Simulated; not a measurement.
# Sc, PBE: a self-consistent calculation at fixed positions

Program: an electronic-structure code (development build), plane waves with its own PAW datasets. The system is an isolated atom, molecule or cluster in a periodic box.

## Input

Lengths are in Å, energies in eV and positions fractional. Keys for the starting density, mixing and convergence are left out.

```yaml
crystal:
  lattice:
    - [9.82977, 0.0, 0.0]
    - [0.0, 9.82977, 0.0]
    - [0.0, 0.0, 9.82977]
  atoms:
    - { symbol: Sc, position: [0.5, 0.5, 0.5], spin: 1.0 }
kpoints:
  mp_grid: { grid: [1, 1, 1], shift: [0.0, 0.0, 0.0] }
magnetization:
  spin_polarized: true
scf:
  occupations: { method: gaussian, width: 0.1836 }
hamiltonian:
  pseudopotentials: { kind: paw }
  xc: pbe
basis:
  ecutwfc: 420
```

## Result

- Free energy: -2131.7195 eV per cell, -2131.7195 eV per atom (its zero depends on the PAW datasets)
- Energy extrapolated to zero smearing: -2131.7075 eV per cell
- Valence electrons: 11
- k-points at the start of the run: 1 (the crystal's symmetry wasn't imposed)
- Spin: collinear
- Total spin moment of the cell: about 1.0 μB

Electrons near each atom are the smooth valence density's integral over a sphere (radii in Å: Sc 1.40). The spheres may overlap, only waves up to 11 Å⁻¹ are summed, and the values aren't ionic charges. The spin moments are the program's own, from other spheres that don't overlap.

| Atom | Electrons | Spin moment, μB |
|---|---|---|
| Sc 1 | 9.24 | 1.00 |

Long-wave Fourier components of the smooth valence density, as its integral over the cell times exp(-iG·r), in electrons:

| h k l | d, Å | Re | Im |
|---|---|---|---|
| 0 0 1 | 9.830 | -10.2 | 0.00 |
| 0 1 0 | 9.830 | -10.2 | 0.00 |
| 1 0 0 | 9.830 | -10.2 | 0.00 |
| 0 1 1 | 6.951 | 9.48 | 0.00 |
| 0 1 -1 | 6.951 | 9.48 | 0.00 |
| 1 0 1 | 6.951 | 9.48 | 0.00 |
| 1 0 -1 | 6.951 | 9.48 | 0.00 |
| 1 1 0 | 6.951 | 9.47 | 0.00 |
| 1 -1 0 | 6.951 | 9.47 | 0.00 |
| 1 1 1 | 5.675 | -8.90 | 0.00 |
| 1 1 -1 | 5.675 | -8.90 | 0.00 |
| 1 -1 1 | 5.675 | -8.90 | 0.00 |
| 1 -1 -1 | 5.675 | -8.90 | 0.00 |
| 0 0 2 | 4.915 | 8.47 | 0.00 |

This state isn't known to be the ground state.
